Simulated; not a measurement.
# As4La4, PBE: a self-consistent calculation at fixed positions

Program: an electronic-structure code (development build), plane waves with its own PAW datasets. The cell is a slab in vacuum. It was generated, and needn't be a real material.

## Input

Lengths are in Å, energies in eV and positions fractional. Keys for the starting density, mixing and convergence are left out.

```yaml
crystal:
  lattice:
    - [8.108441, 0.0, 0.0]
    - [-0.304769, -6.131578, 0.0]
    - [0.0, 0.0, 15.28295]
  atoms:
    - { symbol: As, position: [0.00878, 0.6318, 0.08002] }
    - { symbol: As, position: [0.444657, 0.161037, 0.220777] }
    - { symbol: As, position: [0.580926, 0.880484, 0.062387] }
    - { symbol: As, position: [0.969924, 0.395523, 0.216708] }
    - { symbol: La, position: [0.156914, 0.166579, 0.066222] }
    - { symbol: La, position: [0.313913, 0.676683, 0.210129] }
    - { symbol: La, position: [0.644896, 0.419806, 0.076757] }
    - { symbol: La, position: [0.781277, 0.939113, 0.232837] }
kpoints:
  mp_grid: { grid: [3, 3, 1], shift: [0.0, 0.5, 0.0] }
magnetization:
  spin_polarized: false
scf:
  occupations: { method: fermi_dirac }
  lower_state_search: "off"
hamiltonian:
  pseudopotentials: { kind: paw }
  xc: pbe
basis:
  ecutwfc: 420
```

## Result

- Free energy: -44429.0508 eV per cell, -5553.6313 eV per atom (its zero depends on the PAW datasets)
- Energy extrapolated to zero smearing: -44428.8923 eV per cell
- Valence electrons: 104
- k-points at the start of the run: 5
- Spin: not polarised

Electrons near each atom are the smooth valence density's integral over a sphere (radii in Å: As 1.40, La 1.40). The spheres may overlap, only waves up to 11 Å⁻¹ are summed, and the values aren't ionic charges.

| Atom | Electrons |
|---|---|
| As 1 | 13.98 |
| As 2 | 13.95 |
| As 3 | 13.94 |
| As 4 | 13.99 |
| La 5 | 8.15 |
| La 6 | 8.16 |
| La 7 | 8.20 |
| La 8 | 8.16 |

Long-wave Fourier components of the smooth valence density, as its integral over the cell times exp(-iG·r), in electrons:

| h k l | d, Å | Re | Im |
|---|---|---|---|
| 0 0 1 | 15.283 | 55.0 | -71.5 |
| 1 0 0 | 8.098 | -0.25 | 4.10 |
| 0 0 2 | 7.641 | -14.1 | -53.5 |
| 1 0 1 | 7.156 | 1.28 | 3.49 |
| 1 0 -1 | 7.156 | -0.75 | 4.07 |
| 0 1 0 | 6.132 | -1.97 | -1.20 |
| 0 1 1 | 5.691 | -8.27 | 7.88 |
| 0 1 -1 | 5.691 | 3.66 | 4.33 |
| 1 0 2 | 5.558 | 1.79 | 2.26 |
| 1 0 -2 | 5.558 | -1.87 | 6.07 |
| 0 0 3 | 5.094 | -13.1 | -5.50 |
| 1 -1 0 | 5.010 | -20.0 | 1.30 |
| 0 1 2 | 4.782 | 3.46 | 19.4 |
| 0 1 -2 | 4.782 | -3.26 | 9.84 |

This state isn't known to be the ground state.
